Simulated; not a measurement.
# SnH6K2O6, r2SCAN: a self-consistent calculation at fixed positions

Program: an electronic-structure code (development build), plane waves with its own PAW datasets. The cell is a known structure type with other elements put in, at an estimated volume, with no exact symmetry. It was generated, and needn't be a real material.

## Input

Lengths are in Å, energies in eV and positions fractional. Keys for the starting density, mixing and convergence are left out.

```yaml
crystal:
  lattice:
    - [3.26661202, 1.92608317, 4.24740323]
    - [-3.22703358, 1.94637577, 4.20812462]
    - [0.03736337, -3.7455372, 4.17164667]
  atoms:
    - { symbol: Sn, position: [0.999447, 0.002023, 0.012017] }
    - { symbol: H, position: [0.23658, 0.354967, 0.800892] }
    - { symbol: H, position: [0.809702, 0.242722, 0.351778] }
    - { symbol: H, position: [0.358707, 0.798663, 0.236435] }
    - { symbol: H, position: [0.763685, 0.647514, 0.194064] }
    - { symbol: H, position: [0.202743, 0.767847, 0.630407] }
    - { symbol: H, position: [0.643268, 0.203142, 0.762565] }
    - { symbol: K, position: [0.280768, 0.30189, 0.284322] }
    - { symbol: K, position: [0.702724, 0.717432, 0.718482] }
    - { symbol: O, position: [0.29596, 0.1753, 0.787068] }
    - { symbol: O, position: [0.795984, 0.290264, 0.172466] }
    - { symbol: O, position: [0.171321, 0.804433, 0.28962] }
    - { symbol: O, position: [0.68882, 0.826022, 0.209452] }
    - { symbol: O, position: [0.208025, 0.701767, 0.816493] }
    - { symbol: O, position: [0.819117, 0.207998, 0.689151] }
kpoints:
  mp_grid: { grid: [4, 4, 4], shift: [0.0, 0.5, 0.0] }
magnetization:
  spin_polarized: false
scf:
  occupations: { method: cold, width: 0.086 }
  lower_state_search: "off"
hamiltonian:
  pseudopotentials: { kind: paw }
  xc: r2scan
basis:
  ecutwfc: 500
```

## Result

- Free energy: -12636.5099 eV per cell, -842.4340 eV per atom (its zero depends on the PAW datasets)
- Energy extrapolated to zero smearing: -12636.5099 eV per cell
- Valence electrons: 74
- k-points at the start of the run: 32
- Spin: not polarised

Electrons near each atom are the smooth valence density's integral over a sphere (radii in Å: Sn 1.40, H 0.66, K 1.40, O 0.95). The spheres may overlap, only waves up to 11 Å⁻¹ are summed, and the values aren't ionic charges.

| Atom | Electrons |
|---|---|
| Sn 1 | 12.82 |
| H 2 | 1.05 |
| H 3 | 1.04 |
| H 4 | 0.98 |
| H 5 | 1.06 |
| H 6 | 0.99 |
| H 7 | 1.10 |
| K 8 | 7.86 |
| K 9 | 7.86 |
| O 10 | 5.89 |
| O 11 | 5.94 |
| O 12 | 5.92 |
| O 13 | 5.87 |
| O 14 | 5.85 |
| O 15 | 5.88 |

Long-wave Fourier components of the smooth valence density, as its integral over the cell times exp(-iG·r), in electrons:

| h k l | d, Å | Re | Im |
|---|---|---|---|
| 1 0 0 | 5.175 | 11.7 | -0.20 |
| 0 1 0 | 5.158 | 12.4 | -0.16 |
| 0 0 1 | 5.142 | 11.9 | -0.78 |
| 1 1 0 | 4.265 | 8.74 | -0.53 |
| 1 0 1 | 4.213 | 8.20 | -1.46 |
| 1 1 1 | 4.208 | 11.4 | -1.17 |
| 0 1 1 | 4.156 | 8.05 | -0.41 |
| 0 1 -1 | 3.281 | 8.55 | 0.99 |
| 1 0 -1 | 3.262 | 8.31 | 1.15 |
| 1 -1 0 | 3.247 | 8.28 | 1.59 |
| 1 1 -1 | 2.783 | 5.50 | 0.56 |
| 2 1 1 | 2.776 | 4.40 | -1.73 |
| 1 -1 1 | 2.759 | 6.47 | -0.60 |
| 1 2 1 | 2.755 | 3.89 | -1.95 |

This state isn't known to be the ground state.
